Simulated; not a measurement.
# Mg4Cl4Br, r2SCAN: a self-consistent calculation at fixed positions

Program: an electronic-structure code (development build), plane waves with its own PAW datasets. The cell is a crystal's, with a point defect. It was generated, and needn't be a real material.

## Input

Lengths are in Å, energies in eV and positions fractional. Keys for the starting density, mixing and convergence are left out.

```yaml
crystal:
  lattice:
    - [-2.179583, 2.089189, 5.484509]
    - [4.435544, -0.030725, 0.043961]
    - [2.118132, 6.583091, -5.639238]
  atoms:
    - { symbol: Mg, position: [0.163229, 0.155418, 0.913012] }
    - { symbol: Mg, position: [0.68794, 0.134691, 0.47345] }
    - { symbol: Mg, position: [0.329718, 0.901387, 0.559952] }
    - { symbol: Mg, position: [0.832852, 0.868475, 0.056683] }
    - { symbol: Cl, position: [0.05317, 0.36704, 0.342291] }
    - { symbol: Cl, position: [0.525989, 0.363634, 0.82556] }
    - { symbol: Cl, position: [0.482753, 0.71939, 0.155376] }
    - { symbol: Cl, position: [0.000671, 0.675876, 0.668575] }
    - { symbol: Br, position: [0.896786, 0.583993, 0.886043] }
kpoints:
  mp_grid: { grid: [3, 4, 3], shift: [0.5, 0.5, 0.0] }
magnetization:
  spin_polarized: false
scf:
  occupations: { method: fermi_dirac, width: 0.0117 }
  lower_state_search: "off"
hamiltonian:
  pseudopotentials: { kind: paw }
  xc: r2scan
basis:
  ecutwfc: 500
```

## Result

- Free energy: -14834.9498 eV per cell, -1648.3278 eV per atom (its zero depends on the PAW datasets)
- Energy extrapolated to zero smearing: -14834.9498 eV per cell
- Valence electrons: 75
- k-points at the start of the run: 18
- Spin: not polarised

Electrons near each atom are the smooth valence density's integral over a sphere (radii in Å: Mg 1.40, Cl 1.28, Br 1.40). The spheres may overlap, only waves up to 11 Å⁻¹ are summed, and the values aren't ionic charges.

| Atom | Electrons |
|---|---|
| Mg 1 | 8.92 |
| Mg 2 | 8.77 |
| Mg 3 | 8.86 |
| Mg 4 | 8.90 |
| Cl 5 | 6.19 |
| Cl 6 | 6.52 |
| Cl 7 | 6.20 |
| Cl 8 | 6.46 |
| Br 9 | 6.83 |

Long-wave Fourier components of the smooth valence density, as its integral over the cell times exp(-iG·r), in electrons:

| h k l | d, Å | Re | Im |
|---|---|---|---|
| 0 0 1 | 8.169 | 3.37 | 8.11 |
| 1 0 -1 | 5.542 | 1.29 | 0.62 |
| 1 0 0 | 5.529 | 5.33 | 2.07 |
| 0 1 0 | 4.145 | 8.29 | 2.05 |
| 1 -1 -1 | 4.090 | 9.94 | -1.17 |
| 0 0 2 | 4.085 | 14.7 | 3.09 |
| 1 0 -2 | 4.004 | -1.19 | -2.14 |
| 1 0 1 | 3.990 | 12.3 | 4.99 |
| 1 -1 0 | 3.885 | -1.82 | -2.39 |
| 0 1 1 | 3.867 | -2.45 | 2.43 |
| 0 1 -1 | 3.546 | -5.72 | 4.72 |
| 1 -1 -2 | 3.465 | -4.50 | -3.20 |
| 1 -1 1 | 3.121 | 43.1 | 0.56 |
| 0 1 2 | 3.079 | 39.9 | -7.37 |

This state isn't known to be the ground state.
